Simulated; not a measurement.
# Lu4In4Rh4, r2SCAN: a self-consistent calculation at fixed positions

Program: an electronic-structure code (development build), plane waves with its own PAW datasets. The cell is disordered. It was generated, and needn't be a real material.

## Input

Lengths are in Å, energies in eV and positions fractional. Keys for the starting density, mixing and convergence are left out.

```yaml
crystal:
  lattice:
    - [7.03717, -0.391294, -0.410886]
    - [0.191898, 5.842215, 0.342642]
    - [0.437067, 0.51177, 6.288823]
  atoms:
    - { symbol: Lu, position: [0.716482, 0.236425, 0.619352] }
    - { symbol: Lu, position: [0.130166, 0.776834, 0.455582] }
    - { symbol: Lu, position: [0.227764, 0.066138, 0.02325] }
    - { symbol: Lu, position: [0.393953, 0.523028, 0.783994] }
    - { symbol: In, position: [0.738225, 0.758057, 0.559084] }
    - { symbol: In, position: [0.580302, 0.878439, 0.972888] }
    - { symbol: In, position: [0.504247, 0.025621, 0.333258] }
    - { symbol: In, position: [0.997572, 0.415756, 0.854822] }
    - { symbol: Rh, position: [0.994918, 0.378787, 0.276421] }
    - { symbol: Rh, position: [0.676209, 0.363055, 0.079725] }
    - { symbol: Rh, position: [0.480462, 0.581429, 0.334215] }
    - { symbol: Rh, position: [0.92284, 0.820615, 0.8996] }
kpoints:
  mp_grid: { grid: [3, 3, 3], shift: [0.0, 0.0, 0.5] }
magnetization:
  spin_polarized: false
scf:
  occupations: { method: fermi_dirac }
  lower_state_search: "off"
hamiltonian:
  pseudopotentials: { kind: paw }
  xc: r2scan
basis:
  ecutwfc: 500
```

## Result

- Free energy: -107081.0159 eV per cell, -8923.4180 eV per atom (its zero depends on the PAW datasets)
- Energy extrapolated to zero smearing: -107080.8745 eV per cell
- Valence electrons: 220
- k-points at the start of the run: 14
- Spin: not polarised

Electrons near each atom are the smooth valence density's integral over a sphere (radii in Å: Lu 1.40, In 1.40, Rh 1.40). The spheres may overlap, only waves up to 11 Å⁻¹ are summed, and the values aren't ionic charges.

| Atom | Electrons |
|---|---|
| Lu 1 | 23.03 |
| Lu 2 | 22.91 |
| Lu 3 | 23.07 |
| Lu 4 | 23.03 |
| In 5 | 11.87 |
| In 6 | 11.86 |
| In 7 | 11.95 |
| In 8 | 11.91 |
| Rh 9 | 16.12 |
| Rh 10 | 16.31 |
| Rh 11 | 16.34 |
| Rh 12 | 16.38 |

Long-wave Fourier components of the smooth valence density, as the integral over the cell of the density times exp(-iG·r), in electrons:

| h k l | d, Å | Re | Im |
|---|---|---|---|
| 1 0 0 | 7.057 | -7.99 | 6.18 |
| 0 0 1 | 6.261 | 6.26 | 6.49 |
| 0 1 0 | 5.795 | -13.4 | 4.40 |
| 1 0 1 | 4.708 | -10.5 | -11.0 |
| 1 0 -1 | 4.660 | 13.1 | -11.3 |
| 0 1 1 | 4.588 | 8.29 | -26.3 |
| 1 -1 0 | 4.539 | -13.0 | -10.8 |
| 1 1 0 | 4.420 | 27.1 | -2.80 |
| 0 1 -1 | 3.981 | 12.6 | -8.86 |
| 1 -1 -1 | 3.872 | 38.7 | -22.7 |
| 1 1 1 | 3.822 | -54.8 | -10.5 |
| 2 0 0 | 3.529 | 4.97 | -18.0 |
| 1 -1 1 | 3.506 | 15.2 | 6.97 |
| 1 1 -1 | 3.431 | 3.72 | -38.1 |

This state isn't known to be the ground state.
